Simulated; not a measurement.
# Na3SP4F, revPBE: a self-consistent calculation at fixed positions

Program: an electronic-structure code (development build), plane waves with its own PAW datasets. The cell is a known structure type with other elements put in, at an estimated volume. It was generated, and needn't be a real material.

## Input

Lengths are in Å, energies in eV and positions fractional. Keys for the starting density, mixing and convergence are left out.

```yaml
crystal:
  lattice:
    - [5.282533, 0.0, 0.0]
    - [-0.165932, 5.279928, 0.0]
    - [-0.165932, -0.17123, 5.277148]
  atoms:
    - { symbol: Na, position: [0.5, 0.5, 0.0] }
    - { symbol: Na, position: [0.0, 0.5, 0.5] }
    - { symbol: Na, position: [0.5, 0.0, 0.5] }
    - { symbol: S, position: [0.496, 0.496, 0.496] }
    - { symbol: P, position: [0.315, 0.315, 0.315] }
    - { symbol: P, position: [0.671, 0.671, 0.325] }
    - { symbol: P, position: [0.325, 0.671, 0.671] }
    - { symbol: P, position: [0.671, 0.325, 0.671] }
    - { symbol: F, position: [0.0, 0.0, 0.0] }
kpoints:
  mp_grid: { grid: [4, 4, 4], shift: [0.0, 0.0, 0.0] }
magnetization:
  spin_polarized: false
scf:
  occupations: { method: fermi_dirac }
  lower_state_search: "off"
hamiltonian:
  pseudopotentials: { kind: paw }
  xc: revpbe
basis:
  ecutwfc: 420
```

## Result

- Free energy: -9177.2232 eV per cell, -1019.6915 eV per atom (its zero depends on the PAW datasets)
- Energy extrapolated to zero smearing: -9177.1298 eV per cell
- Valence electrons: 60
- k-points at the start of the run: 13
- Spin: not polarised

Electrons near each atom are the smooth valence density's integral over a sphere (radii in Å: Na 1.40, S 1.32, P 1.39, F 0.96). The spheres may overlap, only waves up to 11 Å⁻¹ are summed, and the values aren't ionic charges.

| Atom | Electrons |
|---|---|
| Na 1 | 9.50 |
| Na 2 | 9.50 |
| Na 3 | 9.50 |
| S 4 | 9.34 |
| P 5 | 5.89 |
| P 6 | 5.96 |
| P 7 | 5.96 |
| P 8 | 5.96 |
| F 9 | 6.59 |

Long-wave Fourier components of the smooth valence density, as its integral over the cell times exp(-iG·r), in electrons:

| h k l | d, Å | Re | Im |
|---|---|---|---|
| 0 0 1 | 5.277 | -12.4 | -0.29 |
| 0 1 0 | 5.277 | -12.4 | -0.29 |
| 1 0 0 | 5.277 | -12.4 | -0.29 |
| 0 1 -1 | 3.793 | 5.07 | 0.00 |
| 1 0 -1 | 3.793 | 5.07 | 0.00 |
| 1 -1 0 | 3.793 | 5.07 | 0.00 |
| 1 0 1 | 3.672 | 4.66 | 0.05 |
| 0 1 1 | 3.672 | 4.66 | 0.05 |
| 1 1 0 | 3.672 | 4.66 | 0.05 |
| 1 1 -1 | 3.080 | 22.2 | -5.41 |
| 1 -1 1 | 3.080 | 22.2 | -5.41 |
| 1 -1 -1 | 3.080 | 22.2 | 5.41 |
| 1 1 1 | 2.953 | 21.5 | 4.94 |
| 0 0 2 | 2.639 | 23.1 | -0.06 |

This state isn't known to be the ground state.
